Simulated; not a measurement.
# Ca2C2O6, r2SCAN: a self-consistent calculation at fixed positions

Program: an electronic-structure code (development build), plane waves with its own PAW datasets. The cell is a crystal's, with a point defect. It was generated, and needn't be a real material.

## Input

Lengths are in Å, energies in eV and positions fractional. Keys for the starting density, mixing and convergence are left out.

```yaml
crystal:
  lattice:
    - [2.495764, 4.329214, -0.000859]
    - [-2.507256, 4.335849, -0.009931]
    - [0.014183, -2.895463, 5.731421]
  atoms:
    - { symbol: Ca, position: [0.961559, 0.015356, 0.984108] }
    - { symbol: Ca, position: [0.489426, 0.512248, 0.515054] }
    - { symbol: C, position: [0.241722, 0.266818, 0.74949] }
    - { symbol: O, position: [0.733732, 0.774632, 0.247604] }
    - { symbol: O, position: [0.497705, 0.010975, 0.738083] }
    - { symbol: O, position: [0.22591, 0.500177, 0.739955] }
    - { symbol: C, position: [0.991543, 0.236747, 0.762534] }
    - { symbol: O, position: [0.482258, 0.047982, 0.259895] }
    - { symbol: O, position: [0.758995, 0.510354, 0.246947] }
    - { symbol: O, position: [0.988831, 0.743902, 0.25523] }
kpoints:
  mp_grid: { grid: [4, 4, 3], shift: [0.0, 0.0, 0.5] }
magnetization:
  spin_polarized: false
scf:
  occupations: { method: fermi_dirac }
  lower_state_search: "off"
hamiltonian:
  pseudopotentials: { kind: paw }
  xc: r2scan
basis:
  ecutwfc: 500
```

## Result

- Free energy: -7546.8976 eV per cell, -754.6898 eV per atom (its zero depends on the PAW datasets)
- Energy extrapolated to zero smearing: -7546.8443 eV per cell
- Valence electrons: 64
- k-points at the start of the run: 26
- Spin: not polarised

Electrons near each atom are the smooth valence density's integral over a sphere (radii in Å: Ca 1.40, C 1.06, O 0.95). The spheres may overlap, only waves up to 11 Å⁻¹ are summed, and the values aren't ionic charges.

| Atom | Electrons |
|---|---|
| Ca 1 | 8.64 |
| Ca 2 | 8.56 |
| C 3 | 6.32 |
| O 4 | 6.91 |
| O 5 | 6.02 |
| O 6 | 6.21 |
| C 7 | 4.05 |
| O 8 | 5.91 |
| O 9 | 6.05 |
| O 10 | 6.28 |

Long-wave Fourier components of the smooth valence density, as the integral over the cell of the density times exp(-iG·r), in electrons:

| h k l | d, Å | Re | Im |
|---|---|---|---|
| 0 0 1 | 5.728 | -0.85 | -2.30 |
| 1 1 -1 | 4.204 | 1.98 | -3.91 |
| 0 1 0 | 4.201 | 0.29 | 2.08 |
| 1 0 0 | 4.199 | -1.44 | 3.10 |
| 0 1 -1 | 3.879 | -1.42 | -1.16 |
| 1 1 0 | 3.865 | -5.21 | 4.54 |
| 1 0 -1 | 3.862 | -2.73 | 3.56 |
| 1 1 -2 | 3.054 | 27.1 | -3.26 |
| 1 0 1 | 3.052 | 26.4 | 0.98 |
| 0 1 1 | 3.046 | 23.2 | -1.36 |
| 0 0 2 | 2.864 | -18.7 | -0.32 |
| 0 1 -2 | 2.699 | -0.61 | -5.25 |
| 1 1 1 | 2.689 | -1.05 | 3.32 |
| 1 0 -2 | 2.689 | 1.83 | -3.40 |

This state isn't known to be the ground state.
